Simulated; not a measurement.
# Ni3Al3Tb3, r2SCAN: a self-consistent calculation at fixed positions

Program: an electronic-structure code (development build), plane waves with its own PAW datasets. The cell is a slab in vacuum. It was generated, and needn't be a real material.

## Input

Lengths are in Å, energies in eV and positions fractional. Keys for the starting density, mixing and convergence are left out.

```yaml
crystal:
  lattice:
    - [7.006284, 0.0, 0.0]
    - [-3.447257, 5.806434, 0.0]
    - [0.0, 0.0, 16.450328]
  atoms:
    - { symbol: Ni, position: [0.994196, 0.981539, 0.186575] }
    - { symbol: Al, position: [0.25425, 0.001233, 0.058334] }
    - { symbol: Al, position: [0.762673, 0.755523, 0.051007] }
    - { symbol: Al, position: [0.985551, 0.232393, 0.05812] }
    - { symbol: Ni, position: [0.328207, 0.65453, 0.065099] }
    - { symbol: Ni, position: [0.6911, 0.349894, 0.054068] }
    - { symbol: Tb, position: [0.525062, 0.95196, 0.181664] }
    - { symbol: Tb, position: [0.426375, 0.424595, 0.195677] }
    - { symbol: Tb, position: [0.969302, 0.52947, 0.186013] }
kpoints:
  mp_grid: { grid: [3, 3, 1], shift: [0.5, 0.5, 0.0] }
magnetization:
  spin_polarized: false
scf:
  occupations: { method: fermi_dirac }
  lower_state_search: standard
hamiltonian:
  pseudopotentials: { kind: paw }
  xc: r2scan
basis:
  ecutwfc: 500
```

## Result

- Free energy: -49006.5671 eV per cell, -5445.1741 eV per atom (its zero depends on the PAW datasets)
- Energy extrapolated to zero smearing: -49006.2466 eV per cell
- Valence electrons: 120
- k-points at the start of the run: 5
- Spin: not polarised

Electrons near each atom are the smooth valence density's integral over a sphere (radii in Å: Ni 1.38, Al 1.40, Tb 1.40). The spheres may overlap, only waves up to 11 Å⁻¹ are summed, and the values aren't ionic charges.

| Atom | Electrons |
|---|---|
| Ni 1 | 17.34 |
| Al 2 | 1.85 |
| Al 3 | 1.89 |
| Al 4 | 1.94 |
| Ni 5 | 17.46 |
| Ni 6 | 17.41 |
| Tb 7 | 16.88 |
| Tb 8 | 16.79 |
| Tb 9 | 16.82 |

Long-wave Fourier components of the smooth valence density, as its integral over the cell times exp(-iG·r), in electrons:

| h k l | d, Å | Re | Im |
|---|---|---|---|
| 0 0 1 | 16.450 | 69.4 | -83.8 |
| 0 0 2 | 8.225 | -18.2 | -77.5 |
| 1 0 0 | 6.024 | -9.74 | 0.04 |
| 1 -1 0 | 5.973 | -11.5 | 0.41 |
| 0 1 0 | 5.806 | -15.1 | 2.65 |
| 1 0 1 | 5.657 | -11.6 | 3.92 |
| 1 0 -1 | 5.657 | -8.06 | -1.05 |
| 1 -1 1 | 5.615 | -13.0 | 2.19 |
| 1 -1 -1 | 5.615 | -14.6 | -1.46 |
| 0 0 3 | 5.483 | -42.5 | -10.3 |
| 0 1 1 | 5.475 | -11.1 | 6.20 |
| 0 1 -1 | 5.475 | -16.8 | -3.50 |
| 1 0 2 | 4.860 | -10.7 | 9.33 |
| 1 0 -2 | 4.860 | -8.84 | -2.39 |

This state isn't known to be the ground state.
